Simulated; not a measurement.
# Gd2Sc2P2, PBE: a self-consistent calculation at fixed positions

Program: an electronic-structure code (development build), plane waves with its own PAW datasets. The cell is a known structure type with other elements put in, then strained and with its atoms displaced. It was generated, and needn't be a real material.

## Input

Lengths are in Å, energies in eV and positions fractional. Keys for the starting density, mixing and convergence are left out.

```yaml
crystal:
  lattice:
    - [2.112264, 3.670906, -0.01495]
    - [-2.100248, 3.663968, -0.008128]
    - [-0.012412, -0.024244, 7.671142]
  atoms:
    - { symbol: Gd, position: [0.0077, 0.997221, 0.501196] }
    - { symbol: Gd, position: [0.96218, 0.006403, 0.98577] }
    - { symbol: Sc, position: [0.629811, 0.693631, 0.755283] }
    - { symbol: Sc, position: [0.325872, 0.364211, 0.255498] }
    - { symbol: P, position: [0.35624, 0.311406, 0.755773] }
    - { symbol: P, position: [0.680401, 0.665497, 0.237666] }
kpoints:
  mp_grid: { grid: [5, 5, 3], shift: [0.0, 0.0, 0.0] }
magnetization:
  spin_polarized: false
scf:
  occupations: { method: fermi_dirac }
  lower_state_search: "off"
hamiltonian:
  pseudopotentials: { kind: paw }
  xc: pbe
basis:
  ecutwfc: 420
```

## Result

- Free energy: -24437.0970 eV per cell, -4072.8495 eV per atom (its zero depends on the PAW datasets)
- Energy extrapolated to zero smearing: -24436.3572 eV per cell
- Valence electrons: 68
- k-points at the start of the run: 38
- Spin: not polarised

Electrons near each atom are the smooth valence density's integral over a sphere (radii in Å: Gd 1.40, Sc 1.40, P 1.39). The spheres may overlap, only waves up to 11 Å⁻¹ are summed, and the values aren't ionic charges.

| Atom | Electrons |
|---|---|
| Gd 1 | 16.00 |
| Gd 2 | 16.04 |
| Sc 3 | 10.11 |
| Sc 4 | 10.00 |
| P 5 | 4.88 |
| P 6 | 4.79 |

Long-wave Fourier components of the smooth valence density, as its integral over the cell times exp(-iG·r), in electrons:

| h k l | d, Å | Re | Im |
|---|---|---|---|
| 0 0 1 | 7.671 | 0.42 | 1.61 |
| 0 0 2 | 3.836 | 4.25 | 2.88 |
| 1 1 0 | 3.667 | 15.5 | 2.42 |
| 1 0 0 | 3.658 | 12.9 | 1.45 |
| 0 1 0 | 3.648 | 14.8 | 0.93 |
| 1 1 -1 | 3.317 | -9.03 | 1.39 |
| 1 0 -1 | 3.309 | 7.08 | 4.71 |
| 1 1 1 | 3.301 | 8.19 | 2.83 |
| 0 1 -1 | 3.295 | 7.53 | -3.80 |
| 1 0 1 | 3.294 | -8.12 | 2.73 |
| 0 1 1 | 3.294 | -7.69 | 3.38 |
| 1 1 -2 | 2.659 | 25.2 | 0.01 |
| 1 0 -2 | 2.655 | 26.4 | 1.40 |
| 0 1 -2 | 2.644 | 25.1 | -2.37 |

This state isn't known to be the ground state.
